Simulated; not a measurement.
# Ru4S8, a composed functional: a self-consistent calculation at fixed positions

Program: an electronic-structure code (development build), plane waves with its own PAW datasets. The cell is a slab in vacuum. It was generated, and needn't be a real material.

## Input

Lengths are in Å, energies in eV and positions fractional. Keys for the starting density, mixing and convergence are left out.

```yaml
crystal:
  lattice:
    - [5.450491, 0.0, 0.0]
    - [-0.014577, -5.49352, 0.0]
    - [0.0, 0.0, 13.330687]
  atoms:
    - { symbol: Ru, position: [0.015749, 0.005825, 0.231704], spin: 2.0 }
    - { symbol: Ru, position: [0.463248, 0.504273, 0.235212], spin: 2.0 }
    - { symbol: Ru, position: [0.516928, 0.02296, 0.040541], spin: 2.0 }
    - { symbol: Ru, position: [0.074278, 0.4832, 0.027848], spin: 2.0 }
    - { symbol: S, position: [0.418789, 0.385532, 0.407365] }
    - { symbol: S, position: [0.157678, 0.846422, 0.081897] }
    - { symbol: S, position: [0.887034, 0.64477, 0.277072] }
    - { symbol: S, position: [0.586856, 0.127691, 0.194179] }
    - { symbol: S, position: [0.620225, 0.579709, 0.05105] }
    - { symbol: S, position: [0.850505, 0.075103, 0.393515] }
    - { symbol: S, position: [0.109007, 0.422151, 0.174685] }
    - { symbol: S, position: [0.356989, 0.874159, 0.267196] }
kpoints:
  mp_grid: { grid: [4, 4, 1], shift: [0.0, 0.0, 0.0] }
magnetization:
  spin_polarized: true
scf:
  occupations: { method: gaussian, width: 0.0286 }
hamiltonian:
  pseudopotentials: { kind: paw }
  xc: { exchange: { rpw86: 0.35, b88: 0.65 }, correlation: pbe }
basis:
  ecutwfc: 420
```

## Result

- Free energy: -30885.9570 eV per cell, -2573.8297 eV per atom (its zero depends on the PAW datasets)
- Energy extrapolated to zero smearing: -30885.9558 eV per cell
- Valence electrons: 112
- k-points at the start of the run: 10
- Spin: collinear
- Total spin moment of the cell: about 0.1 μB

Electrons near each atom are the smooth valence density's integral over a sphere (radii in Å: Ru 1.40, S 1.32). The spheres may overlap, only waves up to 11 Å⁻¹ are summed, and the values aren't ionic charges. The spin moments are the program's own, from other spheres that don't overlap.

| Atom | Electrons | Spin moment, μB |
|---|---|---|
| Ru 1 | 15.85 | 0.00 |
| Ru 2 | 15.74 | 0.01 |
| Ru 3 | 15.20 | 0.04 |
| Ru 4 | 15.50 | 0.02 |
| S 5 | 4.99 | 0.00 |
| S 6 | 5.74 | 0.02 |
| S 7 | 5.56 | 0.00 |
| S 8 | 5.89 | 0.00 |
| S 9 | 5.22 | 0.00 |
| S 10 | 5.03 | -0.01 |
| S 11 | 6.26 | 0.00 |
| S 12 | 6.06 | 0.01 |

Long-wave Fourier components of the smooth valence density, as its integral over the cell times exp(-iG·r), in electrons:

| h k l | d, Å | Re | Im |
|---|---|---|---|
| 0 0 1 | 13.331 | 37.5 | -70.8 |
| 0 0 2 | 6.665 | -8.53 | -20.2 |
| 0 1 0 | 5.494 | -1.35 | -1.10 |
| 1 0 0 | 5.450 | -3.02 | -9.40 |
| 0 1 1 | 5.079 | -1.95 | 1.76 |
| 0 1 -1 | 5.079 | -2.90 | 4.58 |
| 1 0 1 | 5.045 | -6.40 | -5.65 |
| 1 0 -1 | 5.045 | 5.15 | -8.05 |
| 0 0 3 | 4.444 | 12.8 | 3.36 |
| 0 1 2 | 4.239 | -1.43 | -3.75 |
| 0 1 -2 | 4.239 | -4.97 | -2.56 |
| 1 0 2 | 4.219 | -7.65 | 1.56 |
| 1 0 -2 | 4.219 | 3.25 | 0.11 |
| 1 -1 0 | 3.874 | -0.27 | 4.91 |

This state isn't known to be the ground state.
